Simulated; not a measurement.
# Cl6Ag2Cs2, a composed functional: a self-consistent calculation at fixed positions

Program: an electronic-structure code (development build), plane waves with its own PAW datasets. The cell is a crystal's, with a point defect. It was generated, and needn't be a real material.

## Input

Lengths are in Å, energies in eV and positions fractional. Keys for the starting density, mixing and convergence are left out.

```yaml
crystal:
  lattice:
    - [-0.105781, 7.116973, -0.171774]
    - [7.324311, -0.105781, -0.067758]
    - [3.660039, 3.634314, -5.672349]
  atoms:
    - { symbol: Cl, position: [0.214538, 0.216962, 0.003562] }
    - { symbol: Cl, position: [0.220196, 0.783308, 0.996552] }
    - { symbol: Ag, position: [0.788487, 0.782876, 0.999924] }
    - { symbol: Cl, position: [0.782087, 0.212926, 0.007221] }
    - { symbol: Cs, position: [0.751738, 0.256022, 0.497814] }
    - { symbol: Cs, position: [0.244044, 0.747859, 0.506161] }
    - { symbol: Ag, position: [0.498937, 0.499408, 0.005086] }
    - { symbol: Cl, position: [0.999138, 0.995212, 0.002611] }
    - { symbol: Cl, position: [0.297585, 0.285904, 0.421064] }
    - { symbol: Cl, position: [0.712724, 0.712736, 0.578236] }
kpoints:
  mp_grid: { grid: [3, 3, 3], shift: [0.0, 0.0, 0.0] }
magnetization:
  spin_polarized: false
scf:
  occupations: { method: fermi_dirac }
  lower_state_search: "off"
hamiltonian:
  pseudopotentials: { kind: paw }
  xc: { exchange: rpw86, correlation: lyp }
basis:
  ecutwfc: 420
```

## Result

- Free energy: -33293.7341 eV per cell, -3329.3734 eV per atom (its zero depends on the PAW datasets)
- Energy extrapolated to zero smearing: -33293.7265 eV per cell
- Valence electrons: 98
- k-points at the start of the run: 14
- Spin: not polarised

Electrons near each atom are the smooth valence density's integral over a sphere (radii in Å: Cl 1.28, Ag 1.40, Cs 1.40). The spheres may overlap, only waves up to 11 Å⁻¹ are summed, and the values aren't ionic charges.

| Atom | Electrons |
|---|---|
| Cl 1 | 6.28 |
| Cl 2 | 6.19 |
| Ag 3 | 18.17 |
| Cl 4 | 6.18 |
| Cs 5 | 6.64 |
| Cs 6 | 6.64 |
| Ag 7 | 18.06 |
| Cl 8 | 6.48 |
| Cl 9 | 6.24 |
| Cl 10 | 6.22 |

Long-wave Fourier components of the smooth valence density, as its integral over the cell times exp(-iG·r), in electrons:

| h k l | d, Å | Re | Im |
|---|---|---|---|
| 0 1 1 | 6.166 | -7.50 | 11.2 |
| 1 0 1 | 6.120 | -5.90 | 11.0 |
| 0 1 0 | 6.056 | -6.89 | 10.8 |
| 1 0 0 | 5.860 | -6.30 | 10.6 |
| 0 0 1 | 5.547 | 33.3 | -0.74 |
| 1 -1 0 | 5.178 | 32.8 | -1.09 |
| 1 1 1 | 5.025 | 12.2 | 4.34 |
| 1 -1 1 | 3.825 | 30.3 | -0.48 |
| 1 1 2 | 3.815 | 11.1 | 3.68 |
| 1 -1 -1 | 3.746 | 29.9 | 0.81 |
| 0 2 1 | 3.660 | 10.3 | 3.56 |
| 1 1 0 | 3.640 | 10.6 | 4.94 |
| 2 0 1 | 3.554 | 10.4 | 4.26 |
| 1 0 2 | 3.347 | 1.51 | 9.70 |

This state isn't known to be the ground state.
